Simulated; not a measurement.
# Se8Hg2Ge2Ag4, PBE: a self-consistent calculation at fixed positions

Program: an electronic-structure code (development build), plane waves with its own PAW datasets. The cell is a known structure type with other elements put in, then strained and with its atoms displaced. It was generated, and needn't be a real material.

## Input

Lengths are in Å, energies in eV and positions fractional. Keys for the starting density, mixing and convergence are left out.

```yaml
crystal:
  lattice:
    - [8.324605, 0.110779, 0.00828]
    - [0.096102, 7.121918, -0.033075]
    - [0.00684, -0.031498, 6.831393]
  atoms:
    - { symbol: Se, position: [0.99484, 0.641431, 0.165196] }
    - { symbol: Se, position: [0.498366, 0.371706, 0.647561] }
    - { symbol: Hg, position: [0.977399, 0.658414, 0.52747] }
    - { symbol: Hg, position: [0.498599, 0.370218, 0.0187] }
    - { symbol: Se, position: [0.251815, 0.170237, 0.142277] }
    - { symbol: Se, position: [0.239125, 0.811697, 0.643843] }
    - { symbol: Se, position: [0.746187, 0.166237, 0.145676] }
    - { symbol: Se, position: [0.752482, 0.817382, 0.606514] }
    - { symbol: Ge, position: [0.989803, 0.334009, 0.038135] }
    - { symbol: Ge, position: [0.487813, 0.662654, 0.546762] }
    - { symbol: Ag, position: [0.239746, 0.163887, 0.498493] }
    - { symbol: Ag, position: [0.247142, 0.860552, 0.987035] }
    - { symbol: Ag, position: [0.749115, 0.14474, 0.493924] }
    - { symbol: Ag, position: [0.763497, 0.8305, 0.985645] }
    - { symbol: Se, position: [0.990063, 0.337949, 0.666881] }
    - { symbol: Se, position: [0.495987, 0.680109, 0.156459] }
kpoints:
  mp_grid: { grid: [2, 3, 3], shift: [0.0, 0.0, 0.0] }
magnetization:
  spin_polarized: false
scf:
  occupations: { method: fermi_dirac }
  lower_state_search: "off"
hamiltonian:
  pseudopotentials: { kind: paw }
  xc: pbe
basis:
  ecutwfc: 420
```

## Result

- Free energy: -110331.5846 eV per cell, -6895.7240 eV per atom (its zero depends on the PAW datasets)
- Energy extrapolated to zero smearing: -110331.5467 eV per cell
- Valence electrons: 272
- k-points at the start of the run: 10
- Spin: not polarised

Electrons near each atom are the smooth valence density's integral over a sphere (radii in Å: Se 1.40, Hg 1.40, Ge 1.40, Ag 1.40). The spheres may overlap, only waves up to 11 Å⁻¹ are summed, and the values aren't ionic charges.

| Atom | Electrons |
|---|---|
| Se 1 | 15.14 |
| Se 2 | 15.23 |
| Hg 3 | 19.00 |
| Hg 4 | 18.76 |
| Se 5 | 15.17 |
| Se 6 | 15.22 |
| Se 7 | 15.15 |
| Se 8 | 15.43 |
| Ge 9 | 12.89 |
| Ge 10 | 13.07 |
| Ag 11 | 18.08 |
| Ag 12 | 18.19 |
| Ag 13 | 18.18 |
| Ag 14 | 18.05 |
| Se 15 | 15.11 |
| Se 16 | 15.10 |

Long-wave Fourier components of the smooth valence density, as its integral over the cell times exp(-iG·r), in electrons:

| h k l | d, Å | Re | Im |
|---|---|---|---|
| 1 0 0 | 8.322 | 3.41 | 3.20 |
| 0 1 0 | 7.120 | -3.48 | 4.83 |
| 0 0 1 | 6.831 | -2.72 | 0.93 |
| 1 1 0 | 5.483 | 0.90 | 2.53 |
| 1 -1 0 | 5.340 | 6.66 | -6.00 |
| 1 0 1 | 5.286 | -7.39 | -3.32 |
| 1 0 -1 | 5.274 | -11.9 | -4.30 |
| 0 1 -1 | 4.952 | 10.8 | 3.64 |
| 0 1 1 | 4.907 | -10.9 | -4.41 |
| 1 1 -1 | 4.288 | 5.53 | -12.4 |
| 1 1 1 | 4.264 | 8.33 | 0.50 |
| 1 -1 1 | 4.224 | 3.64 | -0.05 |
| 1 -1 -1 | 4.190 | 0.73 | -5.69 |
| 2 0 0 | 4.161 | -8.45 | 9.25 |

This state isn't known to be the ground state.
